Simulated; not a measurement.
# Ag2Sn2Sr2, PBE: a self-consistent calculation at fixed positions

Program: an electronic-structure code (development build), plane waves with its own PAW datasets. The cell is a known structure type with other elements put in, then strained and with its atoms displaced. It was generated, and needn't be a real material.

## Input

Lengths are in Å, energies in eV and positions fractional. Keys for the starting density, mixing and convergence are left out.

```yaml
crystal:
  lattice:
    - [4.502182, 0.041797, 0.010552]
    - [-2.214894, 4.182034, -0.065034]
    - [0.016548, -0.108212, 7.799839]
  atoms:
    - { symbol: Ag, position: [0.657481, 0.319531, 0.295137] }
    - { symbol: Ag, position: [0.312263, 0.633698, 0.795276] }
    - { symbol: Sn, position: [0.672798, 0.335194, 0.709849] }
    - { symbol: Sn, position: [0.347813, 0.663082, 0.221763] }
    - { symbol: Sr, position: [0.014989, 0.005029, 0.996271] }
    - { symbol: Sr, position: [0.991355, 0.986493, 0.503512] }
kpoints:
  mp_grid: { grid: [5, 4, 3], shift: [0.0, 0.0, 0.0] }
magnetization:
  spin_polarized: false
scf:
  occupations: { method: fermi_dirac }
  lower_state_search: "off"
hamiltonian:
  pseudopotentials: { kind: paw }
  xc: pbe
basis:
  ecutwfc: 420
```

## Result

- Free energy: -34319.9289 eV per cell, -5719.9882 eV per atom (its zero depends on the PAW datasets)
- Energy extrapolated to zero smearing: -34319.8572 eV per cell
- Valence electrons: 86
- k-points at the start of the run: 31
- Spin: not polarised

Electrons near each atom are the smooth valence density's integral over a sphere (radii in Å: Ag 1.40, Sn 1.40, Sr 1.40). The spheres may overlap, only waves up to 11 Å⁻¹ are summed, and the values aren't ionic charges.

| Atom | Electrons |
|---|---|
| Ag 1 | 18.18 |
| Ag 2 | 18.20 |
| Sn 3 | 12.42 |
| Sn 4 | 12.39 |
| Sr 5 | 8.12 |
| Sr 6 | 8.15 |

Long-wave Fourier components of the smooth valence density, as its integral over the cell times exp(-iG·r), in electrons:

| h k l | d, Å | Re | Im |
|---|---|---|---|
| 0 0 1 | 7.797 | -0.93 | 0.19 |
| 0 1 0 | 4.201 | -14.6 | -2.19 |
| 1 0 0 | 3.998 | -12.2 | -0.89 |
| 1 -1 0 | 3.939 | -11.3 | 0.82 |
| 0 0 2 | 3.899 | -30.8 | 7.64 |
| 0 1 -1 | 3.743 | 6.07 | 12.5 |
| 0 1 1 | 3.656 | -7.35 | 6.53 |
| 1 0 -1 | 3.571 | -7.52 | -14.8 |
| 1 0 1 | 3.545 | 9.06 | -7.57 |
| 1 -1 1 | 3.541 | -6.62 | 10.6 |
| 1 -1 -1 | 3.491 | 8.40 | 9.73 |
| 0 1 -2 | 2.899 | 27.3 | 5.35 |
| 0 1 2 | 2.818 | 26.9 | -2.22 |
| 1 0 -2 | 2.804 | 23.4 | 3.35 |

This state isn't known to be the ground state.
